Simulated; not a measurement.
# Zn2Ag2, r2SCAN: a self-consistent calculation at fixed positions

Program: an electronic-structure code (development build), plane waves with its own PAW datasets. The cell is disordered. It was generated, and needn't be a real material.

## Input

Lengths are in Å, energies in eV and positions fractional. Keys for the starting density, mixing and convergence are left out.

```yaml
crystal:
  lattice:
    - [4.01442, -0.23615, 0.284944]
    - [0.042326, 4.208135, -0.149502]
    - [0.019915, -0.390162, 3.920949]
  atoms:
    - { symbol: Zn, position: [0.554705, 0.354534, 0.097532] }
    - { symbol: Zn, position: [0.018938, 0.279003, 0.52449] }
    - { symbol: Ag, position: [0.072422, 0.740046, 0.130485] }
    - { symbol: Ag, position: [0.52293, 0.879364, 0.61299] }
kpoints:
  mp_grid: { grid: [5, 4, 5], shift: [0.0, 0.5, 0.0] }
magnetization:
  spin_polarized: false
scf:
  occupations: { method: methfessel_paxton, width: 0.086 }
  lower_state_search: "off"
hamiltonian:
  pseudopotentials: { kind: paw }
  xc: r2scan
basis:
  ecutwfc: 500
```

## Result

- Free energy: -21858.6834 eV per cell, -5464.6708 eV per atom (its zero depends on the PAW datasets)
- Energy extrapolated to zero smearing: -21858.6832 eV per cell
- Valence electrons: 62
- k-points at the start of the run: 50
- Spin: not polarised

Electrons near each atom are the smooth valence density's integral over a sphere (radii in Å: Zn 1.40, Ag 1.40). The spheres may overlap, only waves up to 11 Å⁻¹ are summed, and the values aren't ionic charges.

| Atom | Electrons |
|---|---|
| Zn 1 | 11.33 |
| Zn 2 | 11.31 |
| Ag 3 | 18.26 |
| Ag 4 | 18.20 |

Long-wave Fourier components of the smooth valence density, as its integral over the cell times exp(-iG·r), in electrons:

| h k l | d, Å | Re | Im |
|---|---|---|---|
| 0 1 0 | 4.169 | 2.34 | 8.22 |
| 1 0 0 | 4.015 | -0.87 | -2.31 |
| 0 0 1 | 3.894 | -2.75 | -5.19 |
| 0 1 -1 | 3.052 | -11.4 | -4.63 |
| 1 -1 0 | 2.953 | -11.9 | -0.66 |
| 1 0 1 | 2.906 | -1.08 | -12.1 |
| 1 1 0 | 2.835 | -0.82 | 0.83 |
| 1 0 -1 | 2.696 | 5.08 | 7.99 |
| 0 1 1 | 2.677 | -8.55 | 13.0 |
| 1 -1 1 | 2.540 | -14.0 | -28.3 |
| 1 1 -1 | 2.332 | 2.06 | 32.6 |
| 1 1 1 | 2.254 | 28.7 | 8.45 |
| 1 -1 -1 | 2.201 | 19.0 | -21.6 |
| 0 2 0 | 2.085 | -16.1 | 16.4 |

This state isn't known to be the ground state.
